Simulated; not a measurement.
# Na6Al2P4, PBE: a self-consistent calculation at fixed positions

Program: an electronic-structure code (development build), plane waves with its own PAW datasets. The cell is strained, with displaced atoms. It was generated, and needn't be a real material.

## Input

Lengths are in Å, energies in eV and positions fractional. Keys for the starting density, mixing and convergence are left out.

```yaml
crystal:
  lattice:
    - [-0.104033, 0.10609, 6.145291]
    - [6.785679, 0.022854, -0.115948]
    - [3.467116, 6.577559, -3.015452]
  atoms:
    - { symbol: Na, position: [0.214176, 0.504516, 0.97161] }
    - { symbol: Na, position: [0.753829, 0.511396, 0.965652] }
    - { symbol: Al, position: [0.251519, 0.022705, 0.984193] }
    - { symbol: Al, position: [0.785247, 0.012808, 0.965467] }
    - { symbol: P, position: [0.108407, 0.044494, 0.208268] }
    - { symbol: P, position: [0.917043, 0.879672, 0.825611] }
    - { symbol: P, position: [0.38911, 0.302298, 0.807106] }
    - { symbol: P, position: [0.605326, 0.703369, 0.192071] }
    - { symbol: Na, position: [0.287617, 0.027277, 0.644498] }
    - { symbol: Na, position: [0.676039, 0.977821, 0.389508] }
    - { symbol: Na, position: [0.176419, 0.567988, 0.393498] }
    - { symbol: Na, position: [0.800713, 0.38646, 0.606775] }
kpoints:
  mp_grid: { grid: [3, 3, 3], shift: [0.5, 0.0, 0.5] }
magnetization:
  spin_polarized: false
scf:
  occupations: { method: fermi_dirac }
  lower_state_search: "off"
hamiltonian:
  pseudopotentials: { kind: paw }
  xc: pbe
basis:
  ecutwfc: 420
```

## Result

- Free energy: -13020.4761 eV per cell, -1085.0397 eV per atom (its zero depends on the PAW datasets)
- Energy extrapolated to zero smearing: -13020.4755 eV per cell
- Valence electrons: 80
- k-points at the start of the run: 14
- Spin: not polarised

Electrons near each atom are the smooth valence density's integral over a sphere (radii in Å: Na 1.40, Al 1.40, P 1.39). The spheres may overlap, only waves up to 11 Å⁻¹ are summed, and the values aren't ionic charges.

| Atom | Electrons |
|---|---|
| Na 1 | 8.36 |
| Na 2 | 8.37 |
| Al 3 | 2.49 |
| Al 4 | 2.48 |
| P 5 | 4.58 |
| P 6 | 4.76 |
| P 7 | 4.64 |
| P 8 | 4.39 |
| Na 9 | 8.31 |
| Na 10 | 8.23 |
| Na 11 | 8.27 |
| Na 12 | 8.27 |

Long-wave Fourier components of the smooth valence density, as the integral over the cell of the density times exp(-iG·r), in electrons:

| h k l | d, Å | Re | Im |
|---|---|---|---|
| 0 0 1 | 6.616 | 2.19 | 4.66 |
| 0 1 1 | 6.055 | -0.11 | 1.00 |
| 0 1 0 | 6.017 | -5.36 | -0.06 |
| 1 0 0 | 5.645 | 3.28 | -0.68 |
| 1 0 -1 | 5.497 | 0.08 | -1.54 |
| 1 -1 -1 | 4.631 | -3.86 | -3.08 |
| 1 1 0 | 4.476 | -6.16 | 0.22 |
| 1 -1 0 | 3.832 | -5.41 | -1.32 |
| 1 1 1 | 3.761 | 9.36 | 0.60 |
| 1 -1 -2 | 3.757 | 7.86 | 4.98 |
| 0 1 2 | 3.711 | -25.4 | -5.46 |
| 0 1 -1 | 3.685 | -20.5 | 4.03 |
| 1 1 -1 | 3.656 | -7.39 | -1.56 |
| 1 0 1 | 3.643 | 2.66 | -0.10 |

This state isn't known to be the ground state.
